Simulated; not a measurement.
# Nd4Rh4Al4, a composed functional: a self-consistent calculation at fixed positions

Program: an electronic-structure code (development build), plane waves with its own PAW datasets. The cell is a known structure type with other elements put in, at an estimated volume. It was generated, and needn't be a real material.

## Input

Lengths are in Å, energies in eV and positions fractional. Keys for the starting density, mixing and convergence are left out.

```yaml
crystal:
  lattice:
    - [7.024929, 0.0, 0.0]
    - [0.0, 4.287067, 0.0]
    - [0.0, 0.0, 8.201119]
  atoms:
    - { symbol: Nd, position: [0.03427, 0.25, 0.67825] }
    - { symbol: Nd, position: [0.46573, 0.75, 0.17825] }
    - { symbol: Nd, position: [0.53427, 0.25, 0.82175] }
    - { symbol: Nd, position: [0.96573, 0.75, 0.32175] }
    - { symbol: Rh, position: [0.2647, 0.25, 0.37582] }
    - { symbol: Rh, position: [0.2353, 0.75, 0.87582] }
    - { symbol: Rh, position: [0.7647, 0.25, 0.12418] }
    - { symbol: Rh, position: [0.7353, 0.75, 0.62418] }
    - { symbol: Al, position: [0.13678, 0.25, 0.05922] }
    - { symbol: Al, position: [0.36322, 0.75, 0.55922] }
    - { symbol: Al, position: [0.63678, 0.25, 0.44078] }
    - { symbol: Al, position: [0.86322, 0.75, 0.94078] }
kpoints:
  mp_grid: { grid: [3, 4, 3], shift: [0.5, 0.5, 0.5] }
magnetization:
  spin_polarized: false
scf:
  occupations: { method: fermi_dirac }
  lower_state_search: standard
hamiltonian:
  pseudopotentials: { kind: paw }
  xc: { exchange: r2scan, correlation: pbesol }
basis:
  ecutwfc: 500
```

## Result

- Free energy: -57283.8366 eV per cell, -4773.6530 eV per atom (its zero depends on the PAW datasets)
- Energy extrapolated to zero smearing: -57283.1373 eV per cell
- Valence electrons: 136
- k-points at the start of the run: 8
- Spin: not polarised

Electrons near each atom are the smooth valence density's integral over a sphere (radii in Å: Nd 1.40, Rh 1.40, Al 1.40). The spheres may overlap, only waves up to 11 Å⁻¹ are summed, and the values aren't ionic charges.

| Atom | Electrons |
|---|---|
| Nd 1 | 11.58 |
| Nd 2 | 11.58 |
| Nd 3 | 11.58 |
| Nd 4 | 11.58 |
| Rh 5 | 16.36 |
| Rh 6 | 16.36 |
| Rh 7 | 16.36 |
| Rh 8 | 16.36 |
| Al 9 | 2.12 |
| Al 10 | 2.12 |
| Al 11 | 2.12 |
| Al 12 | 2.12 |

Long-wave Fourier components of the smooth valence density, as its integral over the cell times exp(-iG·r), in electrons:

| h k l | d, Å | Re | Im |
|---|---|---|---|
| 1 0 1 | 5.335 | -9.77 | 0.00 |
| 1 0 -1 | 5.335 | -9.77 | 0.00 |
| 0 0 2 | 4.101 | -18.0 | 0.00 |
| 0 1 1 | 3.799 | -7.11 | 0.00 |
| 0 1 -1 | 3.799 | 7.11 | 0.00 |
| 1 0 2 | 3.541 | 41.4 | 0.00 |
| 1 0 -2 | 3.541 | -41.4 | 0.00 |
| 2 0 0 | 3.513 | -20.1 | 0.00 |
| 1 1 1 | 3.342 | 33.7 | 0.00 |
| 1 1 -1 | 3.342 | 33.7 | 0.00 |
| 1 -1 1 | 3.342 | -33.7 | 0.00 |
| 1 -1 -1 | 3.342 | -33.7 | 0.00 |
| 2 0 1 | 3.229 | 15.6 | 0.00 |
| 2 0 -1 | 3.229 | -15.6 | 0.00 |

This state isn't known to be the ground state.
